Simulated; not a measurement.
# TbBi2BrO3, r2SCAN: a self-consistent calculation at fixed positions

Program: an electronic-structure code (development build), plane waves with its own PAW datasets. The cell is a crystal's, with a point defect. It was generated, and needn't be a real material.

## Input

Lengths are in Å, energies in eV and positions fractional. Keys for the starting density, mixing and convergence are left out.

```yaml
crystal:
  lattice:
    - [3.848216, -0.082491, 0.011507]
    - [-0.082491, 3.881046, -0.005039]
    - [0.02655, -0.011626, 9.329301]
  atoms:
    - { symbol: Tb, position: [0.052234, 0.037142, 0.00659] }
    - { symbol: Bi, position: [0.490471, 0.488548, 0.74241] }
    - { symbol: Bi, position: [0.502617, 0.569825, 0.28804] }
    - { symbol: Br, position: [0.006394, 0.033476, 0.494607] }
    - { symbol: O, position: [0.532539, 0.999289, 0.844848] }
    - { symbol: O, position: [0.520394, 0.981484, 0.136043] }
    - { symbol: O, position: [0.001929, 0.482364, 0.171206] }
kpoints:
  mp_grid: { grid: [5, 5, 2], shift: [0.0, 0.0, 0.0] }
magnetization:
  spin_polarized: false
scf:
  occupations: { method: fermi_dirac }
  lower_state_search: standard
hamiltonian:
  pseudopotentials: { kind: paw }
  xc: r2scan
total_charge: 2
basis:
  ecutwfc: 500
```

## Result

- Free energy: -39294.9009 eV per cell, -5613.5573 eV per atom (its zero depends on the PAW datasets)
- Energy extrapolated to zero smearing: -39294.8507 eV per cell
- Valence electrons: 72
- k-points at the start of the run: 26
- Spin: not polarised

Electrons near each atom are the smooth valence density's integral over a sphere (radii in Å: Tb 1.40, Bi 1.40, Br 1.40, O 0.95). The spheres may overlap, only waves up to 11 Å⁻¹ are summed, and the values aren't ionic charges.

| Atom | Electrons |
|---|---|
| Tb 1 | 16.65 |
| Bi 2 | 12.48 |
| Bi 3 | 12.51 |
| Br 4 | 5.87 |
| O 5 | 5.66 |
| O 6 | 5.65 |
| O 7 | 5.61 |

Long-wave Fourier components of the smooth valence density, as its integral over the cell times exp(-iG·r), in electrons:

| h k l | d, Å | Re | Im |
|---|---|---|---|
| 0 0 1 | 9.329 | 17.2 | -5.43 |
| 0 0 2 | 4.665 | -6.61 | -1.96 |
| 0 1 0 | 3.878 | 4.04 | -0.54 |
| 1 0 0 | 3.845 | -7.41 | -3.30 |
| 0 1 -1 | 3.584 | 11.0 | -6.07 |
| 0 1 1 | 3.578 | 19.4 | 0.12 |
| 1 0 1 | 3.563 | 7.59 | -8.60 |
| 1 0 -1 | 3.548 | 7.37 | 2.47 |
| 0 0 3 | 3.110 | 2.27 | -5.00 |
| 0 1 -2 | 2.986 | 29.7 | -5.61 |
| 0 1 2 | 2.979 | 26.4 | -5.14 |
| 1 0 2 | 2.976 | 27.2 | -10.9 |
| 1 0 -2 | 2.959 | 28.4 | 3.26 |
| 1 -1 0 | 2.791 | 14.4 | 4.75 |

This state isn't known to be the ground state.
